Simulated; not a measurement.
# NiF6Pt, a composed functional: a self-consistent calculation at fixed positions

Program: an electronic-structure code (development build), plane waves with its own PAW datasets. The cell matches entry 1536617 of the Crystallography Open Database, at 1.041 times its volume per atom.

## Input

Lengths are in Å, energies in eV and positions fractional. Keys for the starting density, mixing and convergence are left out.

```yaml
crystal:
  lattice:
    - [4.99712, 0.0, 0.0]
    - [-2.49856, 4.327638, 0.0]
    - [-2.49856, 1.442546, 4.622083]
  atoms:
    - { symbol: Ni, position: [0.5, 0.5, 0.5] }
    - { symbol: F, position: [0.242, 0.118, 0.751] }
    - { symbol: F, position: [0.882, 0.373, 0.751] }
    - { symbol: F, position: [0.627, 0.758, 0.751] }
    - { symbol: F, position: [0.758, 0.882, 0.249] }
    - { symbol: F, position: [0.118, 0.627, 0.249] }
    - { symbol: F, position: [0.373, 0.242, 0.249] }
    - { symbol: Pt, position: [0.0, 0.0, 0.0] }
kpoints:
  mp_grid: { grid: [3, 3, 2], shift: [0, 0, 0] }
magnetization:
  spin_polarized: false
scf:
  occupations: { method: fermi_dirac, width: 0.0421 }
hamiltonian:
  pseudopotentials: { kind: paw }
  xc: { exchange: pbesol, correlation: pbesol, exx: { coeff: 0.094 } }
basis:
  ecutwfc: 420
```

## Result

The hybrid ran on the mesh above. Its free energy and density were then corrected to a 4×4×4 mesh, by adding the change that a PBEsol run showed between the two meshes.

- Free energy: -23007.5816 eV per cell, -2875.9477 eV per atom (its zero depends on the PAW datasets)
- Valence electrons: 78
- k-points at the start of the run: 10
- Spin: not polarised

Electrons near each atom are the smooth valence density's integral over a sphere (radii in Å: Ni 1.38, F 0.96, Pt 1.40). The spheres may overlap, only waves up to 11 Å⁻¹ are summed, and the values aren't ionic charges.

| Atom | Electrons |
|---|---|
| Ni 1 | 17.70 |
| F 2 | 6.73 |
| F 3 | 6.73 |
| F 4 | 6.73 |
| F 5 | 6.73 |
| F 6 | 6.73 |
| F 7 | 6.73 |
| Pt 8 | 17.72 |

Long-wave Fourier components of the smooth valence density, as its integral over the cell times exp(-iG·r), in electrons:

| h k l | d, Å | Re | Im |
|---|---|---|---|
| 0 0 1 | 4.622 | -1.33 | 0.00 |
| 0 1 0 | 4.131 | -0.76 | 0.00 |
| 1 0 0 | 4.131 | -0.76 | 0.00 |
| 1 -1 -1 | 4.131 | -0.76 | 0.00 |
| 0 1 1 | 3.671 | 31.4 | 0.00 |
| 1 0 -1 | 3.671 | 31.4 | 0.00 |
| 1 -1 0 | 3.671 | 31.4 | 0.00 |
| 0 1 -1 | 2.706 | 18.3 | 0.00 |
| 1 0 1 | 2.706 | 18.3 | 0.00 |
| 1 -1 -2 | 2.706 | 18.3 | 0.00 |
| 1 1 0 | 2.499 | 7.31 | 0.00 |
| 1 -2 -1 | 2.499 | 7.31 | 0.00 |
| 2 -1 -1 | 2.499 | 7.31 | 0.00 |
| 0 1 2 | 2.335 | -4.40 | 0.00 |

This state isn't known to be the ground state.
